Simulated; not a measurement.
# Rh2BaB2, PBE: a self-consistent calculation at fixed positions

Program: an electronic-structure code (development build), plane waves with its own PAW datasets. The cell is strained, with displaced atoms. It was generated, and needn't be a real material.

## Input

Lengths are in Å, energies in eV and positions fractional. Keys for the starting density, mixing and convergence are left out.

```yaml
crystal:
  lattice:
    - [0.016832, 3.913798, -0.024412]
    - [3.906675, 0.016832, 0.048395]
    - [1.89222, 2.00039, -5.648032]
  atoms:
    - { symbol: Rh, position: [0.747103, 0.281085, 0.500798] }
    - { symbol: Rh, position: [0.227506, 0.79058, 0.489609] }
    - { symbol: Ba, position: [0.982489, 0.045343, 0.003489] }
    - { symbol: B, position: [0.335273, 0.369448, 0.357528] }
    - { symbol: B, position: [0.732865, 0.659679, 0.660394] }
kpoints:
  mp_grid: { grid: [5, 5, 3], shift: [0.5, 0.0, 0.5] }
magnetization:
  spin_polarized: false
scf:
  occupations: { method: fermi_dirac }
  lower_state_search: "off"
hamiltonian:
  pseudopotentials: { kind: paw }
  xc: pbe
basis:
  ecutwfc: 420
```

## Result

- Free energy: -19068.8523 eV per cell, -3813.7705 eV per atom (its zero depends on the PAW datasets)
- Energy extrapolated to zero smearing: -19068.8266 eV per cell
- Valence electrons: 50
- k-points at the start of the run: 38
- Spin: not polarised

Electrons near each atom are the smooth valence density's integral over a sphere (radii in Å: Rh 1.40, Ba 1.40, B 1.15). The spheres may overlap, only waves up to 11 Å⁻¹ are summed, and the values aren't ionic charges.

| Atom | Electrons |
|---|---|
| Rh 1 | 16.67 |
| Rh 2 | 16.78 |
| Ba 3 | 7.40 |
| B 4 | 3.02 |
| B 5 | 3.12 |

Long-wave Fourier components of the smooth valence density, as its integral over the cell times exp(-iG·r), in electrons:

| h k l | d, Å | Re | Im |
|---|---|---|---|
| 0 0 1 | 5.658 | -25.3 | -0.89 |
| 0 1 0 | 3.720 | 3.08 | -1.30 |
| 1 0 1 | 3.713 | 0.27 | 0.71 |
| 1 0 0 | 3.684 | 5.13 | 0.89 |
| 0 1 1 | 3.664 | 3.61 | -1.30 |
| 0 0 2 | 2.829 | 22.2 | 1.20 |
| 1 1 1 | 2.777 | -14.7 | 0.81 |
| 1 -1 0 | 2.752 | -13.9 | -5.16 |
| 0 1 -1 | 2.748 | 3.86 | -0.50 |
| 1 0 2 | 2.733 | 7.52 | -0.18 |
| 1 0 -1 | 2.699 | 4.28 | 0.02 |
| 0 1 2 | 2.680 | 3.80 | -1.17 |
| 1 1 0 | 2.501 | 19.0 | -2.64 |
| 1 -1 1 | 2.501 | 18.4 | 6.83 |

This state isn't known to be the ground state.
